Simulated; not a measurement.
# Sr2Ag2Au2, a composed functional: a self-consistent calculation at fixed positions

Program: an electronic-structure code (development build), plane waves with its own PAW datasets. The cell is a known structure type with other elements put in, then strained and with its atoms displaced. It was generated, and needn't be a real material.

## Input

Lengths are in Å, energies in eV and positions fractional. Keys for the starting density, mixing and convergence are left out.

```yaml
crystal:
  lattice:
    - [4.711031, 0.084449, -0.044669]
    - [-2.282381, 4.070491, 0.045758]
    - [-0.077685, 0.047039, 8.067047]
  atoms:
    - { symbol: Sr, position: [0.028205, 0.036079, 0.011782] }
    - { symbol: Sr, position: [0.025825, 0.995595, 0.501529] }
    - { symbol: Ag, position: [0.348603, 0.655516, 0.25511] }
    - { symbol: Ag, position: [0.678478, 0.33819, 0.741054] }
    - { symbol: Au, position: [0.306089, 0.646253, 0.744866] }
    - { symbol: Au, position: [0.656851, 0.319677, 0.245501] }
kpoints:
  mp_grid: { grid: [3, 3, 1], shift: [0, 0, 0] }
magnetization:
  spin_polarized: false
scf:
  occupations: { method: gaussian, width: 0.0103 }
hamiltonian:
  pseudopotentials: { kind: paw }
  xc: { exchange: pbe, correlation: pbe, exx: { coeff: 0.366 } }
basis:
  ecutwfc: 420
```

## Result

The hybrid ran on the mesh above. Its free energy and density were then corrected to a 4×5×3 mesh, by adding the change that a PBE run showed between the two meshes.

- Free energy: -48585.8549 eV per cell, -8097.6425 eV per atom (its zero depends on the PAW datasets)
- Valence electrons: 96
- k-points at the start of the run: 5
- Spin: not polarised

Electrons near each atom are the smooth valence density's integral over a sphere (radii in Å: Sr 1.40, Ag 1.40, Au 1.40). The spheres may overlap, only waves up to 11 Å⁻¹ are summed, and the values aren't ionic charges.

| Atom | Electrons |
|---|---|
| Sr 1 | 7.98 |
| Sr 2 | 7.99 |
| Ag 3 | 18.18 |
| Ag 4 | 18.16 |
| Au 5 | 17.90 |
| Au 6 | 17.92 |

Long-wave Fourier components of the smooth valence density, as its integral over the cell times exp(-iG·r), in electrons:

| h k l | d, Å | Re | Im |
|---|---|---|---|
| 0 0 1 | 8.066 | -1.68 | -0.57 |
| 1 0 0 | 4.150 | -16.3 | -2.35 |
| 0 1 0 | 4.111 | -19.2 | -3.18 |
| 0 0 2 | 4.033 | -46.6 | -3.51 |
| 1 -1 0 | 4.024 | -16.5 | 0.40 |
| 1 0 -1 | 3.707 | 0.91 | -4.31 |
| 0 1 1 | 3.680 | 1.34 | -4.21 |
| 1 0 1 | 3.674 | 0.11 | 4.92 |
| 0 1 -1 | 3.645 | -0.10 | 0.56 |
| 1 -1 -1 | 3.633 | -1.65 | 4.13 |
| 1 -1 1 | 3.569 | 3.07 | -2.36 |
| 1 0 -2 | 2.908 | 29.8 | -1.33 |
| 0 1 2 | 2.896 | 31.7 | 0.93 |
| 1 -1 -2 | 2.881 | 33.2 | -2.15 |

This state isn't known to be the ground state.
